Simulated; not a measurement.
# AgCuSm2Sn2, PBE: a self-consistent calculation at fixed positions

Program: an electronic-structure code (development build), plane waves with its own PAW datasets. The cell is a crystal's, with a point defect. It was generated, and needn't be a real material.

## Input

Lengths are in Å, energies in eV and positions fractional. Keys for the starting density, mixing and convergence are left out.

```yaml
crystal:
  lattice:
    - [2.352939, 4.028956, -0.008412]
    - [-2.304448, 4.000959, -0.020899]
    - [0.020859, -0.02827, 7.751944]
  atoms:
    - { symbol: Ag, position: [0.330442, 0.33459, 0.716266] }
    - { symbol: Cu, position: [0.649597, 0.674893, 0.204146], spin: 1.0 }
    - { symbol: Sm, position: [0.011187, 0.005121, 0.990966], spin: -5.0 }
    - { symbol: Sm, position: [0.007812, 0.007727, 0.50962], spin: 5.0 }
    - { symbol: Sn, position: [0.329036, 0.31878, 0.274835] }
    - { symbol: Sn, position: [0.677774, 0.673757, 0.769499] }
kpoints:
  mp_grid: { grid: [5, 5, 3], shift: [0.5, 0.0, 0.0] }
magnetization:
  spin_polarized: true
  magnetic_field: 16.46
scf:
  occupations: { method: fermi_dirac }
hamiltonian:
  pseudopotentials: { kind: paw }
  xc: pbe
basis:
  ecutwfc: 420
```

## Result

- Free energy: -42756.1372 eV per cell, -7126.0229 eV per atom (its zero depends on the PAW datasets)
- Energy extrapolated to zero smearing: -42755.8806 eV per cell
- Valence electrons: 98
- k-points at the start of the run: 38
- Spin: collinear
- Total spin moment of the cell: about 0.0 μB

Electrons near each atom are the smooth valence density's integral over a sphere (radii in Å: Ag 1.40, Cu 1.40, Sm 1.40, Sn 1.40). The spheres may overlap, only waves up to 11 Å⁻¹ are summed, and the values aren't ionic charges. The spin moments are the program's own, from other spheres that don't overlap.

| Atom | Electrons | Spin moment, μB |
|---|---|---|
| Ag 1 | 18.24 | 0.01 |
| Cu 2 | 18.40 | -0.01 |
| Sm 3 | 13.74 | -5.55 |
| Sm 4 | 13.74 | 5.55 |
| Sn 5 | 12.34 | 0.00 |
| Sn 6 | 12.44 | 0.00 |

Long-wave Fourier components of the smooth valence density, as its integral over the cell times exp(-iG·r), in electrons:

| h k l | d, Å | Re | Im |
|---|---|---|---|
| 0 0 1 | 7.752 | 1.01 | 1.67 |
| 1 0 0 | 4.050 | -4.18 | -1.11 |
| 1 1 0 | 4.015 | -5.21 | -3.86 |
| 0 1 0 | 4.008 | -1.96 | 0.49 |
| 0 0 2 | 3.876 | -24.6 | -9.43 |
| 1 0 1 | 3.591 | 6.71 | 12.0 |
| 1 0 -1 | 3.588 | -8.73 | 4.65 |
| 1 1 -1 | 3.576 | 9.94 | -9.61 |
| 0 1 -1 | 3.572 | -9.04 | 8.46 |
| 1 1 1 | 3.554 | -10.6 | -7.73 |
| 0 1 1 | 3.548 | 8.19 | 9.63 |
| 1 0 2 | 2.801 | 37.4 | 3.66 |
| 1 1 -2 | 2.799 | 38.7 | -3.66 |
| 1 0 -2 | 2.799 | 32.7 | -6.13 |

This state isn't known to be the ground state. An open f shell has many self-consistent states, and a run often ends in a higher one.
